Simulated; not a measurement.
# O8Yb2V2, PBE: a self-consistent calculation at fixed positions

Program: an electronic-structure code (development build), plane waves with its own PAW datasets. The cell is a known structure type with other elements put in, at an estimated volume. It was generated, and needn't be a real material.

## Input

Lengths are in Å, energies in eV and positions fractional. Keys for the starting density, mixing and convergence are left out.

```yaml
crystal:
  lattice:
    - [-3.37319, 0.0, 5.268291]
    - [3.544619, -3.701466, 0.0]
    - [3.37319, 0.0, 5.268291]
  atoms:
    - { symbol: O, position: [0.797, 0.665, 0.291] }
    - { symbol: O, position: [0.291, 0.835, 0.797] }
    - { symbol: O, position: [0.203, 0.335, 0.709] }
    - { symbol: O, position: [0.709, 0.165, 0.203] }
    - { symbol: Yb, position: [0.6198, 0.75, 0.6198] }
    - { symbol: Yb, position: [0.3802, 0.25, 0.3802] }
    - { symbol: V, position: [0.1451, 0.75, 0.1451] }
    - { symbol: V, position: [0.8549, 0.25, 0.8549] }
    - { symbol: O, position: [0.998, 0.714, 0.566] }
    - { symbol: O, position: [0.566, 0.786, 0.998] }
    - { symbol: O, position: [0.002, 0.286, 0.434] }
    - { symbol: O, position: [0.434, 0.214, 0.002] }
kpoints:
  mp_grid: { grid: [4, 5, 4], shift: [0.0, 0.0, 0.0] }
magnetization:
  spin_polarized: false
scf:
  occupations: { method: cold, width: 0.0487 }
  lower_state_search: "off"
hamiltonian:
  pseudopotentials: { kind: paw }
  xc: pbe
total_charge: 1
basis:
  ecutwfc: 420
```

## Result

- Free energy: -37975.9958 eV per cell, -3164.6663 eV per atom (its zero depends on the PAW datasets)
- Energy extrapolated to zero smearing: -37975.9959 eV per cell
- Valence electrons: 121
- k-points at the start of the run: 27
- Spin: not polarised

Electrons near each atom are the smooth valence density's integral over a sphere (radii in Å: O 0.95, Yb 1.40, V 1.40). The spheres may overlap, only waves up to 11 Å⁻¹ are summed, and the values aren't ionic charges.

| Atom | Electrons |
|---|---|
| O 1 | 5.69 |
| O 2 | 5.69 |
| O 3 | 5.69 |
| O 4 | 5.69 |
| Yb 5 | 22.16 |
| Yb 6 | 22.16 |
| V 7 | 13.55 |
| V 8 | 13.55 |
| O 9 | 5.65 |
| O 10 | 5.65 |
| O 11 | 5.65 |
| O 12 | 5.65 |

Long-wave Fourier components of the smooth valence density, as its integral over the cell times exp(-iG·r), in electrons:

| h k l | d, Å | Re | Im |
|---|---|---|---|
| 1 0 1 | 5.268 | -4.19 | 0.00 |
| 0 1 1 | 4.592 | -7.50 | 0.00 |
| 1 -1 0 | 4.592 | 7.50 | 0.00 |
| 0 0 1 | 4.423 | -14.8 | 0.00 |
| 1 0 0 | 4.423 | -14.8 | 0.00 |
| 1 -1 1 | 3.029 | -49.8 | 0.00 |
| 1 1 1 | 3.029 | 49.8 | 0.00 |
| 1 1 2 | 2.893 | -11.7 | 0.00 |
| 2 -1 1 | 2.893 | 11.7 | 0.00 |
| 1 0 2 | 2.849 | 3.90 | 0.00 |
| 2 0 1 | 2.849 | 3.90 | 0.00 |
| 0 1 2 | 2.839 | 45.6 | 0.00 |
| 2 -1 0 | 2.839 | -45.6 | 0.00 |
| 2 0 2 | 2.634 | -24.2 | 0.00 |

This state isn't known to be the ground state.
